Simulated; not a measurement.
# SiI4, PBE: a self-consistent calculation at fixed positions

Program: an electronic-structure code (development build), plane waves with its own PAW datasets. The cell is a known structure type with other elements put in, then strained and with its atoms displaced. It was generated, and needn't be a real material.

## Input

Lengths are in Å, energies in eV and positions fractional. Keys for the starting density, mixing and convergence are left out.

```yaml
crystal:
  lattice:
    - [-4.009546, 3.945062, 3.865849]
    - [3.958263, -4.152082, 4.021587]
    - [3.998623, 4.14116, -4.07287]
  atoms:
    - { symbol: Si, position: [0.978519, 0.018262, 0.960115] }
    - { symbol: I, position: [0.285485, 0.307514, 0.326025] }
    - { symbol: I, position: [0.632992, 0.014647, 0.980432] }
    - { symbol: I, position: [0.004824, 0.981081, 0.669918] }
    - { symbol: I, position: [0.020773, 0.62086, 0.959376] }
kpoints:
  mp_grid: { grid: [4, 3, 3], shift: [0.0, 0.5, 0.0] }
magnetization:
  spin_polarized: false
scf:
  occupations: { method: fermi_dirac }
  lower_state_search: "off"
hamiltonian:
  pseudopotentials: { kind: paw }
  xc: pbe
basis:
  ecutwfc: 420
```

## Result

- Free energy: -30686.7281 eV per cell, -6137.3456 eV per atom (its zero depends on the PAW datasets)
- Energy extrapolated to zero smearing: -30686.7280 eV per cell
- Valence electrons: 72
- k-points at the start of the run: 19
- Spin: not polarised

Electrons near each atom are the smooth valence density's integral over a sphere (radii in Å: Si 1.40, I 1.40). The spheres may overlap, only waves up to 11 Å⁻¹ are summed, and the values aren't ionic charges.

| Atom | Electrons |
|---|---|
| Si 1 | 4.22 |
| I 2 | 15.25 |
| I 3 | 15.14 |
| I 4 | 15.39 |
| I 5 | 15.05 |

Long-wave Fourier components of the smooth valence density, as its integral over the cell times exp(-iG·r), in electrons:

| h k l | d, Å | Re | Im |
|---|---|---|---|
| 0 1 -1 | 5.792 | 17.9 | -3.33 |
| 1 -1 0 | 5.678 | 8.57 | 1.74 |
| 0 0 1 | 5.659 | 17.4 | 5.83 |
| 1 0 -1 | 5.635 | 14.4 | -2.68 |
| 0 1 0 | 5.562 | 15.5 | -3.37 |
| 1 0 0 | 5.500 | 18.3 | -5.22 |
| 1 -1 1 | 4.039 | -24.7 | -1.68 |
| 1 -1 -1 | 3.978 | -32.2 | 5.17 |
| 1 1 -1 | 3.939 | -15.5 | -1.98 |
| 0 1 -2 | 3.338 | -4.99 | 23.8 |
| 1 -2 1 | 3.330 | -0.79 | 28.4 |
| 1 1 -2 | 3.305 | -1.43 | 32.8 |
| 1 0 -2 | 3.291 | -8.10 | 20.3 |
| 0 2 -1 | 3.279 | 3.79 | -35.6 |

This state isn't known to be the ground state.
